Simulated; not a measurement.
# KMgP3, r2SCAN: a self-consistent calculation at fixed positions

Program: an electronic-structure code (development build), plane waves with its own PAW datasets. The cell is a known structure type with other elements put in, at an estimated volume. It was generated, and needn't be a real material.

## Input

Lengths are in Å, energies in eV and positions fractional. Keys for the starting density, mixing and convergence are left out.

```yaml
crystal:
  lattice:
    - [4.323668, 0.0, 0.0]
    - [0.0, 4.323668, 0.0]
    - [0.0, 0.0, 4.323668]
  atoms:
    - { symbol: K, position: [0.5, 0.5, 0.5] }
    - { symbol: Mg, position: [0.0, 0.0, 0.0] }
    - { symbol: P, position: [0.5, 0.0, 0.0] }
    - { symbol: P, position: [0.0, 0.5, 0.0] }
    - { symbol: P, position: [0.0, 0.0, 0.5] }
kpoints:
  mp_grid: { grid: [4, 4, 4], shift: [0.5, 0.5, 0.5] }
magnetization:
  spin_polarized: false
scf:
  occupations: { method: gaussian, width: 0.0638 }
  lower_state_search: "off"
hamiltonian:
  pseudopotentials: { kind: paw }
  xc: r2scan
basis:
  ecutwfc: 500
```

## Result

- Free energy: -5740.8351 eV per cell, -1148.1670 eV per atom (its zero depends on the PAW datasets)
- Energy extrapolated to zero smearing: -5740.8267 eV per cell
- Valence electrons: 34
- k-points at the start of the run: 4
- Spin: not polarised

Electrons near each atom are the smooth valence density's integral over a sphere (radii in Å: K 1.40, Mg 1.40, P 1.39). The spheres may overlap, only waves up to 11 Å⁻¹ are summed, and the values aren't ionic charges.

| Atom | Electrons |
|---|---|
| K 1 | 8.04 |
| Mg 2 | 10.83 |
| P 3 | 4.52 |
| P 4 | 4.52 |
| P 5 | 4.52 |

Long-wave Fourier components of the smooth valence density, as its integral over the cell times exp(-iG·r), in electrons:

| h k l | d, Å | Re | Im |
|---|---|---|---|
| 0 0 1 | 4.324 | 4.78 | 0.00 |
| 0 1 0 | 4.324 | 4.78 | 0.00 |
| 1 0 0 | 4.324 | 4.78 | 0.00 |
| 0 1 1 | 3.057 | 10.5 | 0.00 |
| 0 1 -1 | 3.057 | 10.5 | 0.00 |
| 1 0 1 | 3.057 | 10.5 | 0.00 |
| 1 0 -1 | 3.057 | 10.5 | 0.00 |
| 1 1 0 | 3.057 | 10.5 | 0.00 |
| 1 -1 0 | 3.057 | 10.5 | 0.00 |
| 1 1 1 | 2.496 | -0.74 | 0.00 |
| 1 1 -1 | 2.496 | -0.74 | 0.00 |
| 1 -1 1 | 2.496 | -0.74 | 0.00 |
| 1 -1 -1 | 2.496 | -0.74 | 0.00 |
| 0 0 2 | 2.162 | 10.9 | 0.00 |

This state isn't known to be the ground state.
